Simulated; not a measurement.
# Cu2Al2Br8, a composed functional: a self-consistent calculation at fixed positions

Program: an electronic-structure code (development build), plane waves with its own PAW datasets. The cell matches entry 4322712 of the Crystallography Open Database, at 0.982 times its volume per atom.

## Input

Lengths are in Å, energies in eV and positions fractional. Keys for the starting density, mixing and convergence are left out.

```yaml
crystal:
  lattice:
    - [5.697655, 0.0, 0.0]
    - [0.0, 5.697655, 0.0]
    - [0.0, 0.0, 10.540876]
  atoms:
    - { symbol: Cu, position: [0.5, 0.5, 0.5] }
    - { symbol: Cu, position: [0.5, 0.5, 0.0] }
    - { symbol: Al, position: [0.5, 0.0, 0.25] }
    - { symbol: Al, position: [0.0, 0.5, 0.75] }
    - { symbol: Br, position: [0.74091, 0.22883, 0.37257] }
    - { symbol: Br, position: [0.22883, 0.25909, 0.62743] }
    - { symbol: Br, position: [0.25909, 0.77117, 0.37257] }
    - { symbol: Br, position: [0.77117, 0.74091, 0.62743] }
    - { symbol: Br, position: [0.74091, 0.77117, 0.12743] }
    - { symbol: Br, position: [0.22883, 0.74091, 0.87257] }
    - { symbol: Br, position: [0.25909, 0.22883, 0.12743] }
    - { symbol: Br, position: [0.77117, 0.25909, 0.87257] }
kpoints:
  mp_grid: { grid: [3, 3, 2], shift: [0.5, 0.5, 0.0] }
magnetization:
  spin_polarized: false
scf:
  occupations: { method: methfessel_paxton, width: 0.029 }
  lower_state_search: "off"
hamiltonian:
  pseudopotentials: { kind: paw }
  xc: { exchange: { pbe: 0.3, rpw86: 0.7 }, correlation: pbe }
basis:
  ecutwfc: 420
```

## Result

- Free energy: -36849.4960 eV per cell, -3070.7913 eV per atom (its zero depends on the PAW datasets)
- Energy extrapolated to zero smearing: -36849.4960 eV per cell
- Valence electrons: 100
- k-points at the start of the run: 6
- Spin: not polarised

Electrons near each atom are the smooth valence density's integral over a sphere (radii in Å: Cu 1.40, Al 1.40, Br 1.40). The spheres may overlap, only waves up to 11 Å⁻¹ are summed, and the values aren't ionic charges.

| Atom | Electrons |
|---|---|
| Cu 1 | 18.42 |
| Cu 2 | 18.42 |
| Al 3 | 2.54 |
| Al 4 | 2.54 |
| Br 5 | 6.17 |
| Br 6 | 6.17 |
| Br 7 | 6.17 |
| Br 8 | 6.17 |
| Br 9 | 6.17 |
| Br 10 | 6.17 |
| Br 11 | 6.17 |
| Br 12 | 6.17 |

Long-wave Fourier components of the smooth valence density, as its integral over the cell times exp(-iG·r), in electrons:

| h k l | d, Å | Re | Im |
|---|---|---|---|
| 0 1 0 | 5.698 | -33.2 | 0.00 |
| 1 0 0 | 5.698 | -33.2 | 0.00 |
| 0 0 2 | 5.270 | 29.8 | 0.00 |
| 0 1 1 | 5.012 | 0.00 | -5.76 |
| 0 1 -1 | 5.012 | 0.00 | 5.76 |
| 1 0 1 | 5.012 | 0.00 | 5.76 |
| 1 0 -1 | 5.012 | 0.00 | -5.76 |
| 1 1 0 | 4.029 | 30.1 | 0.00 |
| 1 -1 0 | 4.029 | 30.1 | 0.00 |
| 0 1 2 | 3.869 | -31.9 | 0.00 |
| 0 1 -2 | 3.869 | -31.9 | 0.00 |
| 1 0 2 | 3.869 | -31.9 | 0.00 |
| 1 0 -2 | 3.869 | -31.9 | 0.00 |
| 1 1 2 | 3.201 | 31.1 | 25.3 |

This state isn't known to be the ground state.
